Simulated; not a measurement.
# HgAl2PtLi, a composed functional: a self-consistent calculation at fixed positions

Program: an electronic-structure code (development build), plane waves with its own PAW datasets. The cell is a stack of two films. It was generated, and needn't be a real material.

## Input

Lengths are in Å, energies in eV and positions fractional. Keys for the starting density, mixing and convergence are left out.

```yaml
crystal:
  lattice:
    - [3.698333, -0.01445, -0.005375]
    - [1.824051, 3.25777, 0.017994]
    - [-0.010239, 0.045349, 7.09366]
  atoms:
    - { symbol: Hg, position: [0.926592, 0.806661, 0.147885] }
    - { symbol: Al, position: [0.55747, 0.220555, 0.73573] }
    - { symbol: Al, position: [0.876888, 0.565858, 0.460687] }
    - { symbol: Pt, position: [0.82563, 0.656665, 0.874023] }
    - { symbol: Li, position: [0.218057, 0.929517, 0.565823] }
kpoints:
  mp_grid: { grid: [6, 6, 3], shift: [0.0, 0.5, 0.5] }
magnetization:
  spin_polarized: false
scf:
  occupations: { method: fermi_dirac, width: 0.0153 }
  lower_state_search: "off"
hamiltonian:
  pseudopotentials: { kind: paw }
  xc: { exchange: r2scan, correlation: pbesol }
basis:
  ecutwfc: 500
```

## Result

- Free energy: -27678.2609 eV per cell, -5535.6522 eV per atom (its zero depends on the PAW datasets)
- Energy extrapolated to zero smearing: -27678.2601 eV per cell
- Valence electrons: 47
- k-points at the start of the run: 54
- Spin: not polarised

Electrons near each atom are the smooth valence density's integral over a sphere (radii in Å: Hg 1.40, Al 1.40, Pt 1.40, Li 1.40). The spheres may overlap, only waves up to 11 Å⁻¹ are summed, and the values aren't ionic charges.

| Atom | Electrons |
|---|---|
| Hg 1 | 19.20 |
| Al 2 | 2.98 |
| Al 3 | 2.19 |
| Pt 4 | 17.83 |
| Li 5 | 3.46 |

Long-wave Fourier components of the smooth valence density, as its integral over the cell times exp(-iG·r), in electrons:

| h k l | d, Å | Re | Im |
|---|---|---|---|
| 0 0 1 | 7.093 | 17.5 | -0.16 |
| 0 0 2 | 3.547 | -2.91 | -2.27 |
| 0 1 0 | 3.265 | -0.48 | 22.8 |
| 1 0 0 | 3.234 | 17.4 | 15.0 |
| 1 1 0 | 3.202 | -12.2 | 10.8 |
| 0 1 1 | 2.980 | 0.36 | 5.68 |
| 1 0 -1 | 2.952 | 11.3 | 17.1 |
| 0 1 -1 | 2.951 | -5.75 | 19.2 |
| 1 0 1 | 2.933 | 7.59 | 5.58 |
| 1 1 1 | 2.923 | 1.89 | 1.98 |
| 1 1 -1 | 2.914 | -19.5 | 13.8 |
| 0 1 2 | 2.417 | 2.36 | -11.4 |
| 1 0 -2 | 2.400 | 2.11 | 2.36 |
| 0 1 -2 | 2.387 | -2.30 | 6.60 |

This state isn't known to be the ground state.
